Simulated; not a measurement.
# Pd6Tl6Y6, PBE: a self-consistent calculation at fixed positions

Program: an electronic-structure code (development build), plane waves with its own PAW datasets. The cell is a slab in vacuum. It was generated, and needn't be a real material.

## Input

Lengths are in Å, energies in eV and positions fractional. Keys for the starting density, mixing and convergence are left out.

```yaml
crystal:
  lattice:
    - [7.802249, 0.0, 0.0]
    - [3.767373, -6.20431, 0.0]
    - [0.0, 0.0, 16.265689]
  atoms:
    - { symbol: Pd, position: [0.020747, 0.005467, 0.175094] }
    - { symbol: Pd, position: [0.947271, 0.058828, 0.419506] }
    - { symbol: Tl, position: [0.725172, 0.257198, 0.053861] }
    - { symbol: Tl, position: [0.729569, 0.320041, 0.289513] }
    - { symbol: Tl, position: [0.014087, 0.758488, 0.047348] }
    - { symbol: Tl, position: [0.008663, 0.780831, 0.295653] }
    - { symbol: Tl, position: [0.250532, 0.015761, 0.046764] }
    - { symbol: Tl, position: [0.202113, 0.064997, 0.306066] }
    - { symbol: Pd, position: [0.319755, 0.334334, 0.056964] }
    - { symbol: Pd, position: [0.299534, 0.406224, 0.305901] }
    - { symbol: Pd, position: [0.622713, 0.722379, 0.061322] }
    - { symbol: Pd, position: [0.66532, 0.682255, 0.313604] }
    - { symbol: "Y", position: [0.426829, 0.586184, 0.179084] }
    - { symbol: "Y", position: [0.375529, 0.624615, 0.404217] }
    - { symbol: "Y", position: [0.978182, 0.446604, 0.184154] }
    - { symbol: "Y", position: [0.974704, 0.461253, 0.427481] }
    - { symbol: "Y", position: [0.633594, 0.978303, 0.173327] }
    - { symbol: "Y", position: [0.54872, 0.088516, 0.420093] }
kpoints:
  mp_grid: { grid: [3, 3, 1], shift: [0.0, 0.0, 0.0] }
magnetization:
  spin_polarized: false
scf:
  occupations: { method: fermi_dirac }
  lower_state_search: "off"
hamiltonian:
  pseudopotentials: { kind: paw }
  xc: pbe
basis:
  ecutwfc: 420
```

## Result

- Free energy: -133595.6171 eV per cell, -7421.9787 eV per atom (its zero depends on the PAW datasets)
- Energy extrapolated to zero smearing: -133595.3645 eV per cell
- Valence electrons: 252
- k-points at the start of the run: 5
- Spin: not polarised

Electrons near each atom are the smooth valence density's integral over a sphere (radii in Å: Pd 1.40, Tl 1.40, Y 1.40). The spheres may overlap, only waves up to 11 Å⁻¹ are summed, and the values aren't ionic charges.

| Atom | Electrons |
|---|---|
| Pd 1 | 17.49 |
| Pd 2 | 17.28 |
| Tl 3 | 11.33 |
| Tl 4 | 11.65 |
| Tl 5 | 11.34 |
| Tl 6 | 11.64 |
| Tl 7 | 11.40 |
| Tl 8 | 11.49 |
| Pd 9 | 17.24 |
| Pd 10 | 17.58 |
| Pd 11 | 17.31 |
| Pd 12 | 17.48 |
| Y 13 | 8.92 |
| Y 14 | 8.97 |
| Y 15 | 8.88 |
| Y 16 | 8.79 |
| Y 17 | 8.90 |
| Y 18 | 8.80 |

Long-wave Fourier components of the smooth valence density, as the integral over the cell of the density times exp(-iG·r), in electrons:

| h k l | d, Å | Re | Im |
|---|---|---|---|
| 0 0 1 | 16.266 | 23.9 | -163 |
| 0 0 2 | 8.133 | -5.09 | 2.41 |
| 1 0 0 | 6.669 | 10.9 | -1.27 |
| 1 1 0 | 6.541 | 12.9 | 0.84 |
| 0 1 0 | 6.204 | 4.18 | -1.02 |
| 1 0 1 | 6.170 | -11.2 | -15.0 |
| 1 0 -1 | 6.170 | -11.7 | 3.76 |
| 1 1 1 | 6.069 | -9.73 | -11.5 |
| 1 1 -1 | 6.069 | -7.59 | 11.2 |
| 0 1 1 | 5.797 | 3.80 | 7.35 |
| 0 1 -1 | 5.797 | 0.54 | 4.75 |
| 0 0 3 | 5.422 | 44.3 | -52.3 |
| 1 0 2 | 5.157 | -7.02 | 2.79 |
| 1 0 -2 | 5.157 | -6.28 | -5.51 |

This state isn't known to be the ground state.
